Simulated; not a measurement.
# F6FeNb, r2SCAN: a self-consistent calculation at fixed positions

Program: an electronic-structure code (development build), plane waves with its own PAW datasets. The cell is strained, with displaced atoms. It was generated, and needn't be a real material.

## Input

Lengths are in Å, energies in eV and positions fractional. Keys for the starting density, mixing and convergence are left out.

```yaml
crystal:
  lattice:
    - [5.48077, 0.07697, -0.035439]
    - [-2.673727, 4.856205, -0.022143]
    - [-2.748835, 1.553243, 4.669517]
  atoms:
    - { symbol: F, position: [0.330051, 0.249331, 0.246167] }
    - { symbol: F, position: [0.739522, 0.834977, 0.253875] }
    - { symbol: F, position: [0.175304, 0.638657, 0.284494] }
    - { symbol: F, position: [0.63221, 0.728346, 0.732608] }
    - { symbol: F, position: [0.285735, 0.183585, 0.752363] }
    - { symbol: F, position: [0.827608, 0.355074, 0.745023] }
    - { symbol: Fe, position: [0.996595, 0.995424, 0.00031] }
    - { symbol: Nb, position: [0.489933, 0.507364, 0.488091] }
kpoints:
  mp_grid: { grid: [4, 4, 4], shift: [0.5, 0.0, 0.5] }
magnetization:
  spin_polarized: true
scf:
  occupations: { method: fermi_dirac, width: 0.0226 }
hamiltonian:
  pseudopotentials: { kind: paw }
  xc: r2scan
basis:
  ecutwfc: 500
```

## Result

- Free energy: -13913.4543 eV per cell, -1739.1818 eV per atom (its zero depends on the PAW datasets)
- Energy extrapolated to zero smearing: -13913.4542 eV per cell
- Valence electrons: 71
- k-points at the start of the run: 32
- Spin: collinear
- Total spin moment of the cell: about 3.0 μB

Electrons near each atom are the smooth valence density's integral over a sphere (radii in Å: F 0.96, Fe 1.40, Nb 1.40). The spheres may overlap, only waves up to 11 Å⁻¹ are summed, and the values aren't ionic charges. The spin moments are the program's own, from other spheres that don't overlap.

| Atom | Electrons | Spin moment, μB |
|---|---|---|
| F 1 | 6.76 | 0.02 |
| F 2 | 6.76 | 0.01 |
| F 3 | 6.83 | 0.03 |
| F 4 | 6.79 | -0.01 |
| F 5 | 6.76 | 0.00 |
| F 6 | 6.76 | 0.03 |
| Fe 7 | 15.00 | 3.41 |
| Nb 8 | 12.07 | -0.37 |

Long-wave Fourier components of the smooth valence density, as its integral over the cell times exp(-iG·r), in electrons:

| h k l | d, Å | Re | Im |
|---|---|---|---|
| 0 0 1 | 4.664 | 1.97 | -0.55 |
| 0 1 0 | 4.642 | 1.17 | 0.17 |
| 1 0 0 | 4.545 | 0.81 | -1.06 |
| 1 -1 -1 | 4.481 | 1.98 | -0.48 |
| 1 0 -1 | 4.016 | 29.3 | 2.30 |
| 0 1 1 | 3.979 | 30.1 | -2.77 |
| 1 -1 0 | 3.910 | 29.3 | 1.45 |
| 0 1 -1 | 2.868 | 11.0 | -0.85 |
| 1 1 0 | 2.837 | 3.43 | 0.53 |
| 1 -1 -2 | 2.816 | 9.41 | 2.03 |
| 1 0 1 | 2.809 | 9.43 | -0.47 |
| 1 -2 -1 | 2.769 | 4.53 | 0.90 |
| 2 -1 -1 | 2.739 | 4.14 | 1.31 |
| 1 1 -1 | 2.447 | -13.1 | -0.46 |

This state isn't known to be the ground state.
